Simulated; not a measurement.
# Cd4Sb4Ce2, PBE: a self-consistent calculation at fixed positions

Program: an electronic-structure code (development build), plane waves with its own PAW datasets. The cell is a known structure type with other elements put in, at an estimated volume. It was generated, and needn't be a real material.

## Input

Lengths are in Å, energies in eV and positions fractional. Keys for the starting density, mixing and convergence are left out.

```yaml
crystal:
  lattice:
    - [2.3781426, 4.11906244, 0.0]
    - [-4.75628521, 8.23812488, 0.0]
    - [0.0, 0.0, 7.77231785]
  atoms:
    - { symbol: Cd, position: [0.3333, 0.1667, 0.6297] }
    - { symbol: Cd, position: [0.3333, 0.6667, 0.6297] }
    - { symbol: Cd, position: [0.6667, 0.3333, 0.3703] }
    - { symbol: Cd, position: [0.6667, 0.8333, 0.3703] }
    - { symbol: Sb, position: [0.3333, 0.1667, 0.2387] }
    - { symbol: Sb, position: [0.3333, 0.6667, 0.2387] }
    - { symbol: Sb, position: [0.6667, 0.3333, 0.7613] }
    - { symbol: Sb, position: [0.6667, 0.8333, 0.7613] }
    - { symbol: Ce, position: [0.0, 0.0, 0.0] }
    - { symbol: Ce, position: [0.0, 0.5, 0.0] }
kpoints:
  mp_grid: { grid: [5, 3, 3], shift: [0.0, 0.5, 0.0] }
magnetization:
  spin_polarized: true
scf:
  occupations: { method: fermi_dirac, width: 0.0449 }
hamiltonian:
  pseudopotentials: { kind: paw }
  xc: pbe
basis:
  ecutwfc: 420
```

## Result

- Free energy: -72110.6140 eV per cell, -7211.0614 eV per atom (its zero depends on the PAW datasets)
- Energy extrapolated to zero smearing: -72110.5572 eV per cell
- Valence electrons: 164
- k-points at the start of the run: 23
- Spin: collinear
- Total spin moment of the cell: about 3.3 μB

Electrons near each atom are the smooth valence density's integral over a sphere (radii in Å: Cd 1.40, Sb 1.40, Ce 1.40). The spheres may overlap, only waves up to 11 Å⁻¹ are summed, and the values aren't ionic charges. The spin moments are the program's own, from other spheres that don't overlap.

| Atom | Electrons | Spin moment, μB |
|---|---|---|
| Cd 1 | 18.68 | 0.02 |
| Cd 2 | 18.68 | 0.02 |
| Cd 3 | 18.68 | 0.02 |
| Cd 4 | 18.68 | 0.02 |
| Sb 5 | 13.18 | 0.00 |
| Sb 6 | 13.18 | 0.00 |
| Sb 7 | 13.18 | 0.00 |
| Sb 8 | 13.18 | 0.00 |
| Ce 9 | 9.31 | 1.28 |
| Ce 10 | 9.31 | 1.28 |

Long-wave Fourier components of the smooth valence density, as its integral over the cell times exp(-iG·r), in electrons:

| h k l | d, Å | Re | Im |
|---|---|---|---|
| 0 0 1 | 7.772 | -27.0 | 0.00 |
| 0 2 0 | 4.119 | -40.2 | 0.00 |
| 1 2 0 | 4.119 | -40.1 | 0.00 |
| 1 0 0 | 4.119 | -40.1 | 0.00 |
| 0 0 2 | 3.886 | -33.1 | 0.00 |
| 0 2 1 | 3.639 | 33.6 | 0.00 |
| 0 2 -1 | 3.639 | 28.8 | 0.00 |
| 1 2 1 | 3.639 | 28.8 | 0.00 |
| 1 2 -1 | 3.639 | 33.6 | 0.00 |
| 1 0 1 | 3.639 | 33.6 | 0.00 |
| 1 0 -1 | 3.639 | 28.7 | 0.00 |
| 0 2 2 | 2.827 | -22.1 | 0.00 |
| 0 2 -2 | 2.827 | 75.3 | 0.00 |
| 1 0 2 | 2.827 | -22.2 | 0.00 |

This state isn't known to be the ground state. An open f shell has many self-consistent states, and a run often ends in a higher one.
